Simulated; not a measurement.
# Mg2TlLi, a composed functional: a self-consistent calculation at fixed positions

Program: an electronic-structure code (development build), plane waves with its own PAW datasets. The cell is strained, with displaced atoms. It was generated, and needn't be a real material.

## Input

Lengths are in Å, energies in eV and positions fractional. Keys for the starting density, mixing and convergence are left out.

```yaml
crystal:
  lattice:
    - [-0.016317, 3.391934, 3.413043]
    - [3.412001, -0.005213, 3.401939]
    - [3.439745, 3.408574, -0.032957]
  atoms:
    - { symbol: Mg, position: [0.250967, 0.247399, 0.253775] }
    - { symbol: Mg, position: [0.73419, 0.760195, 0.742886] }
    - { symbol: Tl, position: [0.991006, 0.0076, 0.997767] }
    - { symbol: Li, position: [0.487203, 0.505856, 0.479656] }
kpoints:
  mp_grid: { grid: [5, 5, 5], shift: [0.0, 0.5, 0.0] }
magnetization:
  spin_polarized: false
scf:
  occupations: { method: cold, width: 0.0429 }
  lower_state_search: "off"
hamiltonian:
  pseudopotentials: { kind: paw }
  xc: { exchange: { b88: 0.84, rpbe: 0.16 }, correlation: lyp }
basis:
  ecutwfc: 420
```

## Result

- Free energy: -15526.5751 eV per cell, -3881.6438 eV per atom (its zero depends on the PAW datasets)
- Energy extrapolated to zero smearing: -15526.5752 eV per cell
- Valence electrons: 36
- k-points at the start of the run: 63
- Spin: not polarised

Electrons near each atom are the smooth valence density's integral over a sphere (radii in Å: Mg 1.40, Tl 1.40, Li 1.40). The spheres may overlap, only waves up to 11 Å⁻¹ are summed, and the values aren't ionic charges.

| Atom | Electrons |
|---|---|
| Mg 1 | 8.93 |
| Mg 2 | 8.93 |
| Tl 3 | 11.50 |
| Li 4 | 2.60 |

Long-wave Fourier components of the smooth valence density, as its integral over the cell times exp(-iG·r), in electrons:

| h k l | d, Å | Re | Im |
|---|---|---|---|
| 0 0 1 | 3.979 | 6.30 | -0.16 |
| 1 0 0 | 3.953 | 5.95 | 0.29 |
| 0 1 0 | 3.937 | 7.39 | -0.36 |
| 1 1 1 | 3.928 | 7.55 | -0.14 |
| 0 1 1 | 3.434 | -5.11 | 0.12 |
| 1 1 0 | 3.424 | -5.10 | -0.18 |
| 1 0 1 | 3.403 | -5.09 | 0.13 |
| 1 0 -1 | 2.440 | 19.7 | 0.60 |
| 0 1 -1 | 2.421 | 19.5 | -1.02 |
| 1 1 2 | 2.421 | 19.4 | 1.23 |
| 1 -1 0 | 2.413 | 19.4 | 1.62 |
| 1 2 1 | 2.409 | 19.5 | 0.21 |
| 2 1 1 | 2.406 | 19.3 | 1.82 |
| 0 1 2 | 2.079 | 2.81 | -0.41 |

This state isn't known to be the ground state.
